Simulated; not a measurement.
# LaO6Ba2Ru, PBE: a self-consistent calculation at fixed positions

Program: an electronic-structure code (development build), plane waves with its own PAW datasets. The cell is strained, with displaced atoms. It was generated, and needn't be a real material.

## Input

Lengths are in Å, energies in eV and positions fractional. Keys for the starting density, mixing and convergence are left out.

```yaml
crystal:
  lattice:
    - [3.064215, 3.218532, 4.536747]
    - [2.955313, -2.844539, 4.364653]
    - [6.233026, 0.111645, -0.115172]
  atoms:
    - { symbol: La, position: [0.498065, 0.502792, 0.008083] }
    - { symbol: O, position: [0.218063, 0.731102, 0.299818] }
    - { symbol: O, position: [0.79038, 0.257702, 0.696961] }
    - { symbol: O, position: [0.804637, 0.257901, 0.229633] }
    - { symbol: O, position: [0.214363, 0.751445, 0.758827] }
    - { symbol: Ba, position: [0.755292, 0.746269, 0.256212] }
    - { symbol: Ba, position: [0.252145, 0.262195, 0.73854] }
    - { symbol: Ru, position: [0.991756, 0.015475, 0.485172] }
    - { symbol: O, position: [0.224213, 0.201245, 0.277102] }
    - { symbol: O, position: [0.752282, 0.803994, 0.715855] }
kpoints:
  mp_grid: { grid: [4, 4, 4], shift: [0.5, 0.5, 0.0] }
magnetization:
  spin_polarized: false
scf:
  occupations: { method: fermi_dirac }
  lower_state_search: "off"
hamiltonian:
  pseudopotentials: { kind: paw }
  xc: pbe
basis:
  ecutwfc: 420
```

## Result

- Free energy: -27440.3273 eV per cell, -2744.0327 eV per atom (its zero depends on the PAW datasets)
- Energy extrapolated to zero smearing: -27440.1872 eV per cell
- Valence electrons: 83
- k-points at the start of the run: 32
- Spin: not polarised

Electrons near each atom are the smooth valence density's integral over a sphere (radii in Å: La 1.40, O 0.95, Ba 1.40, Ru 1.40). The spheres may overlap, only waves up to 11 Å⁻¹ are summed, and the values aren't ionic charges.

| Atom | Electrons |
|---|---|
| La 1 | 8.37 |
| O 2 | 5.65 |
| O 3 | 5.63 |
| O 4 | 5.63 |
| O 5 | 5.57 |
| Ba 6 | 7.31 |
| Ba 7 | 7.32 |
| Ru 8 | 15.59 |
| O 9 | 5.63 |
| O 10 | 5.58 |

Long-wave Fourier components of the smooth valence density, as the integral over the cell of the density times exp(-iG·r), in electrons:

| h k l | d, Å | Re | Im |
|---|---|---|---|
| 0 0 1 | 5.228 | -10.9 | -1.56 |
| 1 0 0 | 5.164 | 12.3 | 0.36 |
| 1 1 1 | 5.018 | -10.2 | -1.09 |
| 0 1 0 | 4.891 | 7.16 | -1.07 |
| 1 1 0 | 4.500 | 18.0 | -1.39 |
| 1 0 1 | 4.424 | -17.9 | -2.69 |
| 0 1 1 | 4.260 | -18.1 | 0.71 |
| 1 0 -1 | 3.209 | -13.7 | 1.45 |
| 2 1 1 | 3.173 | -13.8 | 0.16 |
| 0 1 -1 | 3.136 | -12.5 | 0.86 |
| 1 1 2 | 3.113 | 12.4 | 1.62 |
| 1 -1 0 | 3.026 | 11.4 | 3.19 |
| 1 2 1 | 2.989 | -12.2 | 2.87 |
| 2 1 0 | 2.753 | 10.3 | -1.29 |

This state isn't known to be the ground state.
